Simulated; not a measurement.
# Bi2PrBrO4, a composed functional: a self-consistent calculation at fixed positions

Program: an electronic-structure code (development build), plane waves with its own PAW datasets. The cell is a slab in vacuum. It was generated, and needn't be a real material.

## Input

Lengths are in Å, energies in eV and positions fractional. Keys for the starting density, mixing and convergence are left out.

```yaml
crystal:
  lattice:
    - [9.147056, 0.0, 0.0]
    - [0.041092, 3.898628, 0.0]
    - [0.0, 0.0, 19.06052476]
  atoms:
    - { symbol: Bi, position: [0.718136, 0.529229, 0.55078923] }
    - { symbol: Bi, position: [0.291014, 0.505888, 0.54255126] }
    - { symbol: Pr, position: [0.994789, 0.014341, 0.44971825], spin: 2.0 }
    - { symbol: Br, position: [0.489477, 0.018192, 0.45225138] }
    - { symbol: O, position: [0.834728, 0.498738, 0.44594785] }
    - { symbol: O, position: [0.835698, 0.997191, 0.55405215] }
    - { symbol: O, position: [0.162818, 0.494754, 0.45940735] }
    - { symbol: O, position: [0.150211, 0.012763, 0.55248382] }
kpoints:
  mp_grid: { grid: [2, 5, 1], shift: [0.5, 0.5, 0.0] }
magnetization:
  spin_polarized: true
scf:
  occupations: { method: fermi_dirac }
hamiltonian:
  pseudopotentials: { kind: paw }
  xc: { exchange: r2scan, correlation: pbe }
efield:
  axis: 3
  dipole_correction: true
basis:
  ecutwfc: 500
```

## Result

- Free energy: -36835.6595 eV per cell, -4604.4574 eV per atom (its zero depends on the PAW datasets)
- Energy extrapolated to zero smearing: -36835.6561 eV per cell
- Valence electrons: 74
- k-points at the start of the run: 5
- Spin: collinear
- Total spin moment of the cell: about 2.0 μB

Electrons near each atom are the smooth valence density's integral over a sphere (radii in Å: Bi 1.40, Pr 1.40, Br 1.40, O 0.95). The spheres may overlap, only waves up to 11 Å⁻¹ are summed, and the values aren't ionic charges. The spin moments are the program's own, from other spheres that don't overlap.

| Atom | Electrons | Spin moment, μB |
|---|---|---|
| Bi 1 | 12.61 | 0.00 |
| Bi 2 | 12.76 | 0.00 |
| Pr 3 | 10.33 | 1.93 |
| Br 4 | 6.06 | 0.00 |
| O 5 | 5.63 | -0.03 |
| O 6 | 5.66 | -0.01 |
| O 7 | 5.75 | -0.02 |
| O 8 | 5.61 | -0.01 |

Long-wave Fourier components of the smooth valence density, as its integral over the cell times exp(-iG·r), in electrons:

| h k l | d, Å | Re | Im |
|---|---|---|---|
| 0 0 1 | 19.061 | -69.5 | 2.91 |
| 0 0 2 | 9.530 | 56.8 | -5.37 |
| 1 0 0 | 9.146 | 11.5 | 0.39 |
| 1 0 1 | 8.246 | -11.1 | -2.80 |
| 1 0 -1 | 8.246 | -10.4 | 2.72 |
| 1 0 2 | 6.599 | 9.32 | 4.17 |
| 1 0 -2 | 6.599 | 8.15 | -6.01 |
| 0 0 3 | 6.354 | -39.0 | 7.02 |
| 1 0 3 | 5.218 | -6.43 | -4.46 |
| 1 0 -3 | 5.218 | -5.10 | 8.84 |
| 0 0 4 | 4.765 | 19.5 | -7.75 |
| 2 0 0 | 4.573 | -15.5 | 1.81 |
| 2 0 1 | 4.447 | 15.4 | -10.9 |
| 2 0 -1 | 4.447 | 13.9 | 7.59 |

This state isn't known to be the ground state. An open f shell has many self-consistent states, and a run often ends in a higher one.
